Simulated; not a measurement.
# Li2Pt2, r2SCAN: a self-consistent calculation at fixed positions

Program: an electronic-structure code (development build), plane waves with its own PAW datasets. The cell is disordered. It was generated, and needn't be a real material.

## Input

Lengths are in Å, energies in eV and positions fractional. Keys for the starting density, mixing and convergence are left out.

```yaml
crystal:
  lattice:
    - [3.790707, 0.053619, 0.19993]
    - [-0.849539, 3.126346, 0.776166]
    - [-0.367333, -0.70197, 4.727205]
  atoms:
    - { symbol: Li, position: [0.813778, 0.28663, 0.36109] }
    - { symbol: Li, position: [0.745741, 0.39436, 0.850576] }
    - { symbol: Pt, position: [0.386639, 0.715735, 0.148508] }
    - { symbol: Pt, position: [0.25072, 0.923917, 0.618762] }
kpoints:
  mp_grid: { grid: [5, 6, 4], shift: [0.0, 0.0, 0.5] }
magnetization:
  spin_polarized: false
scf:
  occupations: { method: fermi_dirac }
  lower_state_search: "off"
hamiltonian:
  pseudopotentials: { kind: paw }
  xc: r2scan
basis:
  ecutwfc: 500
```

## Result

- Free energy: -25484.6642 eV per cell, -6371.1660 eV per atom (its zero depends on the PAW datasets)
- Energy extrapolated to zero smearing: -25484.6435 eV per cell
- Valence electrons: 42
- k-points at the start of the run: 60
- Spin: not polarised

Electrons near each atom are the smooth valence density's integral over a sphere (radii in Å: Li 1.40, Pt 1.40). The spheres may overlap, only waves up to 11 Å⁻¹ are summed, and the values aren't ionic charges.

| Atom | Electrons |
|---|---|
| Li 1 | 3.35 |
| Li 2 | 3.15 |
| Pt 3 | 17.01 |
| Pt 4 | 17.00 |

Long-wave Fourier components of the smooth valence density, as its integral over the cell times exp(-iG·r), in electrons:

| h k l | d, Å | Re | Im |
|---|---|---|---|
| 0 0 1 | 4.763 | -2.15 | -1.74 |
| 1 0 0 | 3.695 | -9.02 | -17.1 |
| 0 1 0 | 3.224 | 5.84 | 13.6 |
| 1 0 -1 | 2.921 | -6.71 | -2.17 |
| 1 0 1 | 2.918 | -3.77 | 9.47 |
| 0 1 1 | 2.816 | -4.17 | 10.1 |
| 1 -1 0 | 2.760 | -12.2 | -1.20 |
| 0 1 -1 | 2.544 | -11.5 | -3.61 |
| 1 -1 -1 | 2.492 | -11.9 | 8.36 |
| 0 0 2 | 2.381 | -2.59 | -13.3 |
| 1 -1 1 | 2.297 | 12.6 | 9.35 |
| 1 1 0 | 2.194 | 11.5 | -13.0 |
| 1 1 1 | 2.051 | 1.77 | -0.53 |
| 0 1 2 | 2.023 | 12.8 | -7.05 |

This state isn't known to be the ground state.
